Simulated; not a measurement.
# NaO2Rh, PBE: a self-consistent calculation at fixed positions

Program: an electronic-structure code (development build), plane waves with its own PAW datasets. The cell matches entry 1540092 of the Crystallography Open Database, at 1.026 times its volume per atom.

## Input

Lengths are in Å, energies in eV and positions fractional. Keys for the starting density, mixing and convergence are left out.

```yaml
crystal:
  lattice:
    - [3.12423, 0.0, 0.0]
    - [-1.562115, 2.705665, 0.0]
    - [0.0, -1.803773, 5.221169]
  atoms:
    - { symbol: Na, position: [0.0, 0.0, 0.0] }
    - { symbol: O, position: [0.234, 0.468, 0.702] }
    - { symbol: O, position: [0.766, 0.532, 0.298] }
    - { symbol: Rh, position: [0.5, 0.0, 0.5] }
kpoints:
  mp_grid: { grid: [7, 7, 4], shift: [0.0, 0.5, 0.0] }
magnetization:
  spin_polarized: false
scf:
  occupations: { method: fermi_dirac }
  lower_state_search: "off"
hamiltonian:
  pseudopotentials: { kind: paw }
  xc: pbe
basis:
  ecutwfc: 420
```

## Result

- Free energy: -9023.7166 eV per cell, -2255.9292 eV per atom (its zero depends on the PAW datasets)
- Energy extrapolated to zero smearing: -9023.7163 eV per cell
- Valence electrons: 38
- k-points at the start of the run: 60
- Spin: not polarised

Electrons near each atom are the smooth valence density's integral over a sphere (radii in Å: Na 1.40, O 0.95, Rh 1.40). The spheres may overlap, only waves up to 11 Å⁻¹ are summed, and the values aren't ionic charges.

| Atom | Electrons |
|---|---|
| Na 1 | 8.48 |
| O 2 | 5.65 |
| O 3 | 5.65 |
| Rh 4 | 16.52 |

Long-wave Fourier components of the smooth valence density, as its integral over the cell times exp(-iG·r), in electrons:

| h k l | d, Å | Re | Im |
|---|---|---|---|
| 0 0 1 | 5.221 | -9.64 | 0.00 |
| 0 1 -1 | 2.666 | -2.45 | 0.00 |
| 1 0 0 | 2.666 | -2.45 | 0.00 |
| 1 -1 0 | 2.666 | -2.45 | 0.00 |
| 0 0 2 | 2.611 | 8.90 | 0.00 |
| 0 1 0 | 2.557 | 7.64 | 0.00 |
| 1 0 -1 | 2.557 | 7.64 | 0.00 |
| 1 -1 1 | 2.557 | 7.64 | 0.00 |
| 0 1 -2 | 2.226 | 19.8 | 0.00 |
| 1 0 1 | 2.226 | 19.8 | 0.00 |
| 1 -1 -1 | 2.226 | 19.8 | 0.00 |
| 0 1 1 | 2.048 | 1.36 | 0.00 |
| 1 -1 2 | 2.048 | 1.36 | 0.00 |
| 1 0 -2 | 2.048 | 1.36 | 0.00 |

This state isn't known to be the ground state.
